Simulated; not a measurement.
# WSr2O6Co, a composed functional: a self-consistent calculation at fixed positions

Program: an electronic-structure code (development build), plane waves with its own PAW datasets. The cell matches entry 1541622 of the Crystallography Open Database, at 0.975 times its volume per atom.

## Input

Lengths are in Å, energies in eV and positions fractional. Keys for the starting density, mixing and convergence are left out.

```yaml
crystal:
  lattice:
    - [0.0, 3.919206, 3.919206]
    - [3.919206, 0.0, 3.919206]
    - [3.919206, 3.919206, 0.0]
  atoms:
    - { symbol: W, position: [0.0, 0.0, 0.0] }
    - { symbol: Sr, position: [0.25, 0.25, 0.25] }
    - { symbol: Sr, position: [0.75, 0.75, 0.75] }
    - { symbol: O, position: [0.75, 0.25, 0.25] }
    - { symbol: O, position: [0.25, 0.75, 0.25] }
    - { symbol: O, position: [0.25, 0.75, 0.75] }
    - { symbol: O, position: [0.75, 0.25, 0.75] }
    - { symbol: O, position: [0.25, 0.25, 0.75] }
    - { symbol: O, position: [0.75, 0.75, 0.25] }
    - { symbol: Co, position: [0.5, 0.5, 0.5] }
kpoints:
  mp_grid: { grid: [4, 4, 4], shift: [0.0, 0.0, 0.0] }
magnetization:
  spin_polarized: false
scf:
  occupations: { method: fermi_dirac }
  lower_state_search: "off"
hamiltonian:
  pseudopotentials: { kind: paw }
  xc: { exchange: r2scan, correlation: pbe }
basis:
  ecutwfc: 500
```

## Result

- Free energy: -26057.1297 eV per cell, -2605.7130 eV per atom (its zero depends on the PAW datasets)
- Energy extrapolated to zero smearing: -26057.0422 eV per cell
- Valence electrons: 87
- k-points at the start of the run: 8
- Spin: not polarised

Electrons near each atom are the smooth valence density's integral over a sphere (radii in Å: W 1.40, Sr 1.40, O 0.95, Co 1.39). The spheres may overlap, only waves up to 11 Å⁻¹ are summed, and the values aren't ionic charges.

| Atom | Electrons |
|---|---|
| W 1 | 13.17 |
| Sr 2 | 8.02 |
| Sr 3 | 8.02 |
| O 4 | 5.79 |
| O 5 | 5.79 |
| O 6 | 5.79 |
| O 7 | 5.79 |
| O 8 | 5.79 |
| O 9 | 5.79 |
| Co 10 | 17.40 |

Long-wave Fourier components of the smooth valence density, as its integral over the cell times exp(-iG·r), in electrons:

| h k l | d, Å | Re | Im |
|---|---|---|---|
| 0 0 1 | 4.526 | -4.57 | 0.00 |
| 0 1 0 | 4.526 | -4.57 | 0.00 |
| 1 0 0 | 4.526 | -4.57 | 0.00 |
| 1 1 1 | 4.526 | -4.57 | 0.00 |
| 0 1 1 | 3.919 | 21.2 | 0.00 |
| 1 0 1 | 3.919 | 21.2 | 0.00 |
| 1 1 0 | 3.919 | 21.2 | 0.00 |
| 0 1 -1 | 2.771 | 18.2 | 0.00 |
| 1 0 -1 | 2.771 | 18.2 | 0.00 |
| 1 1 2 | 2.771 | 18.2 | 0.00 |
| 1 2 1 | 2.771 | 18.2 | 0.00 |
| 1 -1 0 | 2.771 | 18.2 | 0.00 |
| 2 1 1 | 2.771 | 18.2 | 0.00 |
| 0 1 2 | 2.363 | -5.68 | 0.00 |

This state isn't known to be the ground state.
